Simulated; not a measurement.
# Nb2Cu3Se8K2, r2SCAN: a self-consistent calculation at fixed positions

Program: an electronic-structure code (development build), plane waves with its own PAW datasets. The cell is a crystal's, with a point defect. It was generated, and needn't be a real material.

## Input

Lengths are in Å, energies in eV and positions fractional. Keys for the starting density, mixing and convergence are left out.

```yaml
crystal:
  lattice:
    - [-7.350264, 0.005881, -0.034981]
    - [0.025912, -0.016604, 5.497094]
    - [0.005728, 9.123377, 2.721]
  atoms:
    - { symbol: Nb, position: [0.738218, 0.407043, 0.231081] }
    - { symbol: Nb, position: [0.248153, 0.620409, 0.775007] }
    - { symbol: Cu, position: [0.005357, 0.4959, 0.001151] }
    - { symbol: Se, position: [0.747701, 0.742572, 0.015978] }
    - { symbol: Se, position: [0.243965, 0.742822, 0.988301] }
    - { symbol: K, position: [0.748547, 0.928088, 0.635527] }
    - { symbol: K, position: [0.247138, 0.558571, 0.376965] }
    - { symbol: Se, position: [0.756017, 0.530259, 0.425221] }
    - { symbol: Se, position: [0.24579, 0.968452, 0.571495] }
    - { symbol: Cu, position: [0.756186, 0.890297, 0.219679] }
    - { symbol: Cu, position: [0.252885, 0.09332, 0.797274] }
    - { symbol: Se, position: [0.010277, 0.155246, 0.216592] }
    - { symbol: Se, position: [0.975275, 0.372619, 0.78658] }
    - { symbol: Se, position: [0.491642, 0.133948, 0.224926] }
    - { symbol: Se, position: [0.514411, 0.356958, 0.782705] }
kpoints:
  mp_grid: { grid: [3, 4, 2], shift: [0.5, 0.5, 0.5] }
magnetization:
  spin_polarized: false
scf:
  occupations: { method: methfessel_paxton, width: 0.0134 }
  lower_state_search: "off"
hamiltonian:
  pseudopotentials: { kind: paw }
  xc: r2scan
basis:
  ecutwfc: 500
```

## Result

- Free energy: -75941.7050 eV per cell, -5062.7803 eV per atom (its zero depends on the PAW datasets)
- Energy extrapolated to zero smearing: -75941.7050 eV per cell
- Valence electrons: 229
- k-points at the start of the run: 12
- Spin: not polarised

Electrons near each atom are the smooth valence density's integral over a sphere (radii in Å: Nb 1.40, Cu 1.40, Se 1.40, K 1.40). The spheres may overlap, only waves up to 11 Å⁻¹ are summed, and the values aren't ionic charges.

| Atom | Electrons |
|---|---|
| Nb 1 | 11.93 |
| Nb 2 | 11.75 |
| Cu 3 | 19.07 |
| Se 4 | 15.30 |
| Se 5 | 15.45 |
| K 6 | 7.79 |
| K 7 | 7.79 |
| Se 8 | 15.48 |
| Se 9 | 15.25 |
| Cu 10 | 18.95 |
| Cu 11 | 18.86 |
| Se 12 | 15.20 |
| Se 13 | 15.21 |
| Se 14 | 15.16 |
| Se 15 | 15.09 |

Long-wave Fourier components of the smooth valence density, as its integral over the cell times exp(-iG·r), in electrons:

| h k l | d, Å | Re | Im |
|---|---|---|---|
| 0 0 1 | 9.132 | 34.4 | -1.11 |
| 1 0 0 | 7.350 | 18.8 | 1.26 |
| 1 0 1 | 5.730 | 72.1 | -2.19 |
| 1 0 -1 | 5.721 | -36.3 | -1.38 |
| 0 1 0 | 5.272 | -8.29 | -1.78 |
| 0 1 1 | 5.255 | -8.38 | -1.64 |
| 0 0 2 | 4.566 | -38.2 | 4.95 |
| 1 -1 0 | 4.304 | -10.8 | -19.5 |
| 1 -1 -1 | 4.292 | -27.1 | 21.4 |
| 1 1 0 | 4.265 | -25.8 | -17.4 |
| 1 1 1 | 4.257 | -8.20 | 19.4 |
| 0 1 -1 | 4.092 | -20.1 | 19.8 |
| 0 1 2 | 4.068 | -18.9 | 19.2 |
| 1 0 2 | 3.881 | 32.0 | -5.95 |

This state isn't known to be the ground state.
